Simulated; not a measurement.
# NaFeMn2F11, r2SCAN: a self-consistent calculation at fixed positions

Program: an electronic-structure code (development build), plane waves with its own PAW datasets. The cell is a known structure type with other elements put in, at an estimated volume. It was generated, and needn't be a real material.

## Input

Lengths are in Å, energies in eV and positions fractional. Keys for the starting density, mixing and convergence are left out.

```yaml
crystal:
  lattice:
    - [4.50811253, 3.34840129, 0.0]
    - [4.50811253, -3.34840129, 0.0]
    - [3.40724647, 0.0, -6.91834546]
  atoms:
    - { symbol: Na, position: [0.0, 0.0, 0.0] }
    - { symbol: Fe, position: [0.0, 0.0, 0.5] }
    - { symbol: Mn, position: [0.50364, 0.50364, 0.76538] }
    - { symbol: Mn, position: [0.49636, 0.49636, 0.23462] }
    - { symbol: F, position: [0.5, 0.5, 0.5] }
    - { symbol: F, position: [0.3301, 0.6699, 0.0] }
    - { symbol: F, position: [0.6699, 0.3301, 0.0] }
    - { symbol: F, position: [0.2504, 0.2504, 0.3503] }
    - { symbol: F, position: [0.7496, 0.7496, 0.6497] }
    - { symbol: F, position: [0.2665, 0.2665, 0.8906] }
    - { symbol: F, position: [0.7335, 0.7335, 0.1094] }
    - { symbol: F, position: [0.2219, 0.8067, 0.6905] }
    - { symbol: F, position: [0.1933, 0.7781, 0.3095] }
    - { symbol: F, position: [0.7781, 0.1933, 0.3095] }
    - { symbol: F, position: [0.8067, 0.2219, 0.6905] }
kpoints:
  mp_grid: { grid: [4, 4, 3], shift: [0.0, 0.0, 0.5] }
magnetization:
  spin_polarized: false
scf:
  occupations: { method: fermi_dirac }
  lower_state_search: "off"
hamiltonian:
  pseudopotentials: { kind: paw }
  xc: r2scan
basis:
  ecutwfc: 500
```

## Result

- Free energy: -22686.9855 eV per cell, -1512.4657 eV per atom (its zero depends on the PAW datasets)
- Energy extrapolated to zero smearing: -22686.6736 eV per cell
- Valence electrons: 132
- k-points at the start of the run: 17
- Spin: not polarised

Electrons near each atom are the smooth valence density's integral over a sphere (radii in Å: Na 1.40, Fe 1.40, Mn 1.40, F 0.96). The spheres may overlap, only waves up to 11 Å⁻¹ are summed, and the values aren't ionic charges.

| Atom | Electrons |
|---|---|
| Na 1 | 8.43 |
| Fe 2 | 15.27 |
| Mn 3 | 14.44 |
| Mn 4 | 14.44 |
| F 5 | 6.66 |
| F 6 | 6.66 |
| F 7 | 6.66 |
| F 8 | 6.68 |
| F 9 | 6.68 |
| F 10 | 6.65 |
| F 11 | 6.65 |
| F 12 | 6.66 |
| F 13 | 6.66 |
| F 14 | 6.66 |
| F 15 | 6.66 |

Long-wave Fourier components of the smooth valence density, as its integral over the cell times exp(-iG·r), in electrons:

| h k l | d, Å | Re | Im |
|---|---|---|---|
| 0 0 1 | 6.918 | -4.29 | 0.00 |
| 0 1 0 | 5.158 | -11.0 | 0.00 |
| 1 0 0 | 5.158 | -11.0 | 0.00 |
| 0 1 1 | 4.840 | -13.6 | 0.00 |
| 1 0 1 | 4.840 | -13.6 | 0.00 |
| 1 1 1 | 4.452 | -4.52 | 0.00 |
| 1 1 0 | 4.044 | 61.1 | 0.00 |
| 0 1 -1 | 3.670 | -8.18 | 0.00 |
| 1 0 -1 | 3.670 | -8.18 | 0.00 |
| 1 1 2 | 3.502 | -5.36 | 0.00 |
| 0 0 2 | 3.459 | -3.17 | 0.00 |
| 1 -1 0 | 3.348 | 42.8 | 0.00 |
| 0 1 2 | 3.341 | 45.4 | 0.00 |
| 1 0 2 | 3.341 | 45.4 | 0.00 |

This state isn't known to be the ground state.
